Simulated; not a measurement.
# GeO4Ca2, a composed functional: a self-consistent calculation at fixed positions

Program: an electronic-structure code (development build), plane waves with its own PAW datasets. The cell matches entry 1527982 of the Crystallography Open Database, at 1.005 times its volume per atom.

## Input

Lengths are in Å, energies in eV and positions fractional. Keys for the starting density, mixing and convergence are left out.

```yaml
crystal:
  lattice:
    - [0.0, 3.705985, 0.0]
    - [3.705985, 0.0, 0.0]
    - [1.852993, 1.852993, -5.949609]
  atoms:
    - { symbol: Ge, position: [0.0, 0.0, 0.0] }
    - { symbol: O, position: [0.162, 0.162, 0.676] }
    - { symbol: O, position: [0.838, 0.838, 0.324] }
    - { symbol: O, position: [0.0, 0.5, 0.0] }
    - { symbol: O, position: [0.5, 0.0, 0.0] }
    - { symbol: Ca, position: [0.353, 0.353, 0.294] }
    - { symbol: Ca, position: [0.647, 0.647, 0.706] }
kpoints:
  mp_grid: { grid: [3, 3, 2], shift: [0, 0, 0] }
magnetization:
  spin_polarized: false
scf:
  occupations: { method: fermi_dirac }
hamiltonian:
  pseudopotentials: { kind: paw }
  xc: { exchange: pbe, correlation: pbe, exx: { coeff: 0.327 } }
basis:
  ecutwfc: 420
```

## Result

The hybrid ran on the mesh above. Its free energy and density were then corrected to a 5×5×3 mesh, by adding the change that a PBE run showed between the two meshes.

- Free energy: -10209.2796 eV per cell, -1458.4685 eV per atom (its zero depends on the PAW datasets)
- Valence electrons: 58
- k-points at the start of the run: 8
- Spin: not polarised

Electrons near each atom are the smooth valence density's integral over a sphere (radii in Å: Ge 1.40, O 0.95, Ca 1.40). The spheres may overlap, only waves up to 11 Å⁻¹ are summed, and the values aren't ionic charges.

| Atom | Electrons |
|---|---|
| Ge 1 | 14.76 |
| O 2 | 5.75 |
| O 3 | 5.75 |
| O 4 | 5.89 |
| O 5 | 5.89 |
| Ca 6 | 8.49 |
| Ca 7 | 8.49 |

Long-wave Fourier components of the smooth valence density, as its integral over the cell times exp(-iG·r), in electrons:

| h k l | d, Å | Re | Im |
|---|---|---|---|
| 0 0 1 | 5.950 | 14.0 | 0.00 |
| 1 0 0 | 3.538 | 7.85 | 0.00 |
| 0 1 0 | 3.538 | 7.85 | 0.00 |
| 0 1 1 | 3.538 | 7.85 | 0.00 |
| 1 0 1 | 3.538 | 7.85 | 0.00 |
| 0 0 2 | 2.975 | 3.50 | 0.00 |
| 0 1 2 | 2.708 | 9.97 | 0.00 |
| 0 1 -1 | 2.708 | 9.97 | 0.00 |
| 1 0 2 | 2.708 | 9.97 | 0.00 |
| 1 0 -1 | 2.708 | 9.97 | 0.00 |
| 1 1 1 | 2.620 | 18.7 | 0.00 |
| 1 -1 0 | 2.620 | 18.7 | 0.00 |
| 1 1 0 | 2.398 | -5.28 | 0.00 |
| 1 1 2 | 2.398 | -5.28 | 0.00 |

This state isn't known to be the ground state.
